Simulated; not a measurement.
# Sb4Pt2Nd2, a composed functional: a self-consistent calculation at fixed positions

Program: an electronic-structure code (development build), plane waves with its own PAW datasets. The cell is a known structure type with other elements put in, then strained and with its atoms displaced. It was generated, and needn't be a real material.

## Input

Lengths are in Å, energies in eV and positions fractional. Keys for the starting density, mixing and convergence are left out.

```yaml
crystal:
  lattice:
    - [4.317864, 0.02853, 0.026205]
    - [0.02853, 4.431093, -0.117664]
    - [0.057268, -0.257146, 9.902381]
  atoms:
    - { symbol: Sb, position: [0.793606, 0.224827, 0.508084] }
    - { symbol: Sb, position: [0.252884, 0.70814, 0.515066] }
    - { symbol: Pt, position: [0.792103, 0.325665, 0.000282] }
    - { symbol: Pt, position: [0.249738, 0.767107, 0.998692] }
    - { symbol: Nd, position: [0.221944, 0.242232, 0.252302] }
    - { symbol: Nd, position: [0.752502, 0.790609, 0.754132] }
    - { symbol: Sb, position: [0.283845, 0.200236, 0.665179] }
    - { symbol: Sb, position: [0.739762, 0.702877, 0.319599] }
kpoints:
  mp_grid: { grid: [4, 4, 2], shift: [0.5, 0.5, 0.0] }
magnetization:
  spin_polarized: false
scf:
  occupations: { method: fermi_dirac }
  lower_state_search: "off"
hamiltonian:
  pseudopotentials: { kind: paw }
  xc: { exchange: { b88: 0.27, pbe: 0.73 }, correlation: pbe }
basis:
  ecutwfc: 420
```

## Result

- Free energy: -65698.9315 eV per cell, -8212.3664 eV per atom (its zero depends on the PAW datasets)
- Energy extrapolated to zero smearing: -65698.3700 eV per cell
- Valence electrons: 124
- k-points at the start of the run: 16
- Spin: not polarised

Electrons near each atom are the smooth valence density's integral over a sphere (radii in Å: Sb 1.40, Pt 1.40, Nd 1.40). The spheres may overlap, only waves up to 11 Å⁻¹ are summed, and the values aren't ionic charges.

| Atom | Electrons |
|---|---|
| Sb 1 | 13.48 |
| Sb 2 | 13.48 |
| Pt 3 | 16.66 |
| Pt 4 | 16.67 |
| Nd 5 | 11.59 |
| Nd 6 | 11.63 |
| Sb 7 | 13.53 |
| Sb 8 | 13.30 |

Long-wave Fourier components of the smooth valence density, as its integral over the cell times exp(-iG·r), in electrons:

| h k l | d, Å | Re | Im |
|---|---|---|---|
| 0 0 1 | 9.892 | -6.81 | 1.52 |
| 0 0 2 | 4.946 | 19.5 | -3.75 |
| 0 1 0 | 4.426 | -3.07 | 1.03 |
| 1 0 0 | 4.317 | 5.22 | -0.49 |
| 0 1 -1 | 4.122 | -4.23 | -4.70 |
| 1 0 1 | 3.975 | 4.34 | -1.64 |
| 0 1 1 | 3.963 | -3.39 | 10.3 |
| 1 0 -1 | 3.939 | 0.01 | 3.64 |
| 0 1 -2 | 3.388 | 7.61 | 4.06 |
| 0 0 3 | 3.297 | 23.7 | 7.18 |
| 1 0 2 | 3.273 | -10.5 | -1.21 |
| 1 0 -2 | 3.233 | 21.3 | -3.44 |
| 0 1 2 | 3.215 | -20.9 | -4.57 |
| 1 1 0 | 3.112 | 6.44 | -11.4 |

This state isn't known to be the ground state.
